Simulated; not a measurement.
# Zn2Fe4O8, PBE +U: a self-consistent calculation at fixed positions

Program: an electronic-structure code (development build), plane waves with its own PAW datasets. The cell is strained, with displaced atoms. It was generated, and needn't be a real material.

## Input

Lengths are in Å, energies in eV and positions fractional. Keys for the starting density, mixing and convergence are left out.

```yaml
crystal:
  lattice:
    - [-0.008034, 4.142984, 4.289252]
    - [4.130853, 0.046811, 4.234407]
    - [4.199169, 4.156454, -0.021504]
  atoms:
    - { symbol: Zn, position: [0.012969, 0.994887, 0.991128] }
    - { symbol: Zn, position: [0.259439, 0.242859, 0.252378] }
    - { symbol: Fe, position: [0.6364, 0.607423, 0.634476] }
    - { symbol: Fe, position: [0.128511, 0.64232, 0.610698] }
    - { symbol: Fe, position: [0.609635, 0.61836, 0.129033] }
    - { symbol: Fe, position: [0.619761, 0.132458, 0.626765] }
    - { symbol: O, position: [0.380024, 0.372246, 0.380891] }
    - { symbol: O, position: [0.380524, 0.858121, 0.889635] }
    - { symbol: O, position: [0.384731, 0.380818, 0.86025] }
    - { symbol: O, position: [0.870359, 0.380899, 0.872386] }
    - { symbol: O, position: [0.856344, 0.367328, 0.378146] }
    - { symbol: O, position: [0.881012, 0.866083, 0.868637] }
    - { symbol: O, position: [0.391047, 0.856033, 0.375742] }
    - { symbol: O, position: [0.878473, 0.857103, 0.394732] }
kpoints:
  mp_grid: { grid: [4, 4, 4], shift: [0.5, 0.0, 0.0] }
magnetization:
  spin_polarized: true
scf:
  occupations: { method: fermi_dirac }
hamiltonian:
  pseudopotentials: { kind: paw }
  xc: pbe
  hubbard:
    projectors: all-electron-ortho-atomic
    sites: [{ species: Fe, l: d, u: 7.1, j: 1.0 }]
basis:
  ecutwfc: 420
```

## Result

- Free energy: -29087.1518 eV per cell, -2077.6537 eV per atom (its zero depends on the PAW datasets)
- Energy extrapolated to zero smearing: -29087.1518 eV per cell
- Valence electrons: 136
- k-points at the start of the run: 32
- Spin: collinear
- Total spin moment of the cell: about 10.0 μB

Electrons near each atom are the smooth valence density's integral over a sphere (radii in Å: Zn 1.40, Fe 1.40, O 0.95). The spheres may overlap, only waves up to 11 Å⁻¹ are summed, and the values aren't ionic charges. The spin moments are the program's own, from other spheres that don't overlap.

| Atom | Electrons | Spin moment, μB |
|---|---|---|
| Zn 1 | 12.56 | 0.02 |
| Zn 2 | 12.31 | 0.02 |
| Fe 3 | 15.62 | 3.90 |
| Fe 4 | 15.67 | 3.88 |
| Fe 5 | 15.71 | -3.88 |
| Fe 6 | 15.60 | 3.93 |
| O 7 | 5.77 | 0.08 |
| O 8 | 5.78 | 0.05 |
| O 9 | 5.74 | 0.28 |
| O 10 | 5.76 | 0.10 |
| O 11 | 5.73 | 0.13 |
| O 12 | 5.72 | 0.14 |
| O 13 | 5.77 | 0.09 |
| O 14 | 5.74 | 0.29 |

Long-wave Fourier components of the smooth valence density, as the integral over the cell of the density times exp(-iG·r), in electrons:

| h k l | d, Å | Re | Im |
|---|---|---|---|
| 0 0 1 | 4.875 | -10.4 | 10.0 |
| 1 0 0 | 4.853 | -11.5 | 8.55 |
| 1 1 1 | 4.843 | -9.10 | -10.7 |
| 0 1 0 | 4.771 | -10.8 | 9.75 |
| 1 1 0 | 4.272 | 5.49 | -0.27 |
| 0 1 1 | 4.168 | 1.02 | 0.57 |
| 1 0 1 | 4.126 | -3.24 | 0.60 |
| 1 0 -1 | 3.011 | 16.9 | -2.64 |
| 2 1 1 | 2.980 | 16.6 | 1.33 |
| 1 2 1 | 2.957 | 16.4 | 0.90 |
| 0 1 -1 | 2.956 | 16.4 | 0.37 |
| 1 1 2 | 2.954 | 16.7 | 0.69 |
| 1 -1 0 | 2.911 | 16.4 | -5.35 |
| 2 1 0 | 2.577 | 22.2 | 21.4 |

This state isn't known to be the ground state.
